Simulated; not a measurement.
# Zn8Ta4, r2SCAN: a self-consistent calculation at fixed positions

Program: an electronic-structure code (development build), plane waves with its own PAW datasets. The cell is a known structure type with other elements put in, at an estimated volume. It was generated, and needn't be a real material.

## Input

Lengths are in Å, energies in eV and positions fractional. Keys for the starting density, mixing and convergence are left out.

```yaml
crystal:
  lattice:
    - [6.224046, 0.0, 0.0]
    - [0.0, 3.887457, 0.0]
    - [0.0, 0.0, 7.5882]
  atoms:
    - { symbol: Zn, position: [0.039, 0.25, 0.1891] }
    - { symbol: Zn, position: [0.461, 0.75, 0.6891] }
    - { symbol: Zn, position: [0.539, 0.25, 0.3109] }
    - { symbol: Zn, position: [0.961, 0.75, 0.8109] }
    - { symbol: Zn, position: [0.1652, 0.25, 0.5778] }
    - { symbol: Zn, position: [0.3348, 0.75, 0.0778] }
    - { symbol: Zn, position: [0.6652, 0.25, 0.9222] }
    - { symbol: Zn, position: [0.8348, 0.75, 0.4222] }
    - { symbol: Ta, position: [0.224, 0.25, 0.8892] }
    - { symbol: Ta, position: [0.276, 0.75, 0.3892] }
    - { symbol: Ta, position: [0.724, 0.25, 0.6108] }
    - { symbol: Ta, position: [0.776, 0.75, 0.1108] }
kpoints:
  mp_grid: { grid: [3, 5, 3], shift: [0.0, 0.5, 0.0] }
magnetization:
  spin_polarized: false
scf:
  occupations: { method: fermi_dirac }
  lower_state_search: "off"
hamiltonian:
  pseudopotentials: { kind: paw }
  xc: r2scan
basis:
  ecutwfc: 500
```

## Result

- Free energy: -66374.5129 eV per cell, -5531.2094 eV per atom (its zero depends on the PAW datasets)
- Energy extrapolated to zero smearing: -66374.4065 eV per cell
- Valence electrons: 148
- k-points at the start of the run: 12
- Spin: not polarised

Electrons near each atom are the smooth valence density's integral over a sphere (radii in Å: Zn 1.40, Ta 1.40). The spheres may overlap, only waves up to 11 Å⁻¹ are summed, and the values aren't ionic charges.

| Atom | Electrons |
|---|---|
| Zn 1 | 11.60 |
| Zn 2 | 11.60 |
| Zn 3 | 11.60 |
| Zn 4 | 11.60 |
| Zn 5 | 11.83 |
| Zn 6 | 11.83 |
| Zn 7 | 11.83 |
| Zn 8 | 11.83 |
| Ta 9 | 11.33 |
| Ta 10 | 11.33 |
| Ta 11 | 11.33 |
| Ta 12 | 11.33 |

Long-wave Fourier components of the smooth valence density, as its integral over the cell times exp(-iG·r), in electrons:

| h k l | d, Å | Re | Im |
|---|---|---|---|
| 1 0 1 | 4.812 | 1.40 | 0.00 |
| 1 0 -1 | 4.812 | 1.40 | 0.00 |
| 0 0 2 | 3.794 | -0.38 | 0.00 |
| 0 1 1 | 3.460 | 2.92 | 0.00 |
| 0 1 -1 | 3.460 | -2.92 | 0.00 |
| 1 0 2 | 3.240 | -3.35 | 0.00 |
| 1 0 -2 | 3.240 | 3.35 | 0.00 |
| 2 0 0 | 3.112 | -12.1 | 0.00 |
| 1 1 1 | 3.024 | 2.88 | 0.00 |
| 1 1 -1 | 3.024 | 2.88 | 0.00 |
| 1 -1 1 | 3.024 | -2.88 | 0.00 |
| 1 -1 -1 | 3.024 | -2.88 | 0.00 |
| 2 0 1 | 2.879 | 4.40 | 0.00 |
| 2 0 -1 | 2.879 | -4.40 | 0.00 |

This state isn't known to be the ground state.
